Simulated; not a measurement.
# Fe2O4, r2SCAN +U: a self-consistent calculation at fixed positions

Program: an electronic-structure code (development build), plane waves with its own PAW datasets. The cell is a known structure type with other elements put in, at an estimated volume. It was generated, and needn't be a real material.

## Input

Lengths are in Å, energies in eV and positions fractional. Keys for the starting density, mixing and convergence are left out.

```yaml
crystal:
  lattice:
    - [4.55242196, 0.0, 0.0]
    - [0.0, 4.55242196, 0.0]
    - [0.0, 0.0, 2.99254221]
  atoms:
    - { symbol: Fe, position: [0.0, 0.0, 0.0], spin: 4.0 }
    - { symbol: Fe, position: [0.5, 0.5, 0.5], spin: 4.0 }
    - { symbol: O, position: [0.304, 0.304, 0.0] }
    - { symbol: O, position: [0.696, 0.696, 0.0] }
    - { symbol: O, position: [0.804, 0.196, 0.5] }
    - { symbol: O, position: [0.196, 0.804, 0.5] }
kpoints:
  mp_grid: { grid: [4, 4, 6], shift: [0.0, 0.0, 0.0] }
magnetization:
  spin_polarized: true
scf:
  occupations: { method: fermi_dirac }
hamiltonian:
  pseudopotentials: { kind: paw }
  xc: r2scan
  hubbard:
    projectors: all-electron-ortho-atomic
    sites: [{ species: Fe, l: d, u_eff: 5.17 }]
basis:
  ecutwfc: 500
```

## Result

- Free energy: -11238.6249 eV per cell, -1873.1041 eV per atom (its zero depends on the PAW datasets)
- Energy extrapolated to zero smearing: -11238.5964 eV per cell
- Valence electrons: 56
- k-points at the start of the run: 24
- Spin: collinear
- Total spin moment of the cell: about 8.1 μB

Electrons near each atom are the smooth valence density's integral over a sphere (radii in Å: Fe 1.40, O 0.95). The spheres may overlap, only waves up to 11 Å⁻¹ are summed, and the values aren't ionic charges. The spin moments are the program's own, from other spheres that don't overlap.

| Atom | Electrons | Spin moment, μB |
|---|---|---|
| Fe 1 | 16.07 | 3.83 |
| Fe 2 | 16.07 | 3.83 |
| O 3 | 5.69 | -0.06 |
| O 4 | 5.69 | -0.06 |
| O 5 | 5.69 | -0.06 |
| O 6 | 5.69 | -0.06 |

Long-wave Fourier components of the smooth valence density, as its integral over the cell times exp(-iG·r), in electrons:

| h k l | d, Å | Re | Im |
|---|---|---|---|
| 1 1 0 | 3.219 | 24.8 | 0.00 |
| 1 -1 0 | 3.219 | 24.8 | 0.00 |
| 0 1 1 | 2.501 | 14.6 | 0.00 |
| 0 1 -1 | 2.501 | 14.6 | 0.00 |
| 1 0 1 | 2.501 | 14.6 | 0.00 |
| 1 0 -1 | 2.501 | 14.6 | 0.00 |
| 0 2 0 | 2.276 | 7.59 | 0.00 |
| 2 0 0 | 2.276 | 7.59 | 0.00 |
| 1 1 1 | 2.192 | -12.1 | 0.00 |
| 1 1 -1 | 2.192 | -12.1 | 0.00 |
| 1 -1 1 | 2.192 | 12.1 | 0.00 |
| 1 -1 -1 | 2.192 | 12.1 | 0.00 |
| 1 2 0 | 2.036 | 7.36 | 0.00 |
| 1 -2 0 | 2.036 | -7.36 | 0.00 |

This state isn't known to be the ground state.
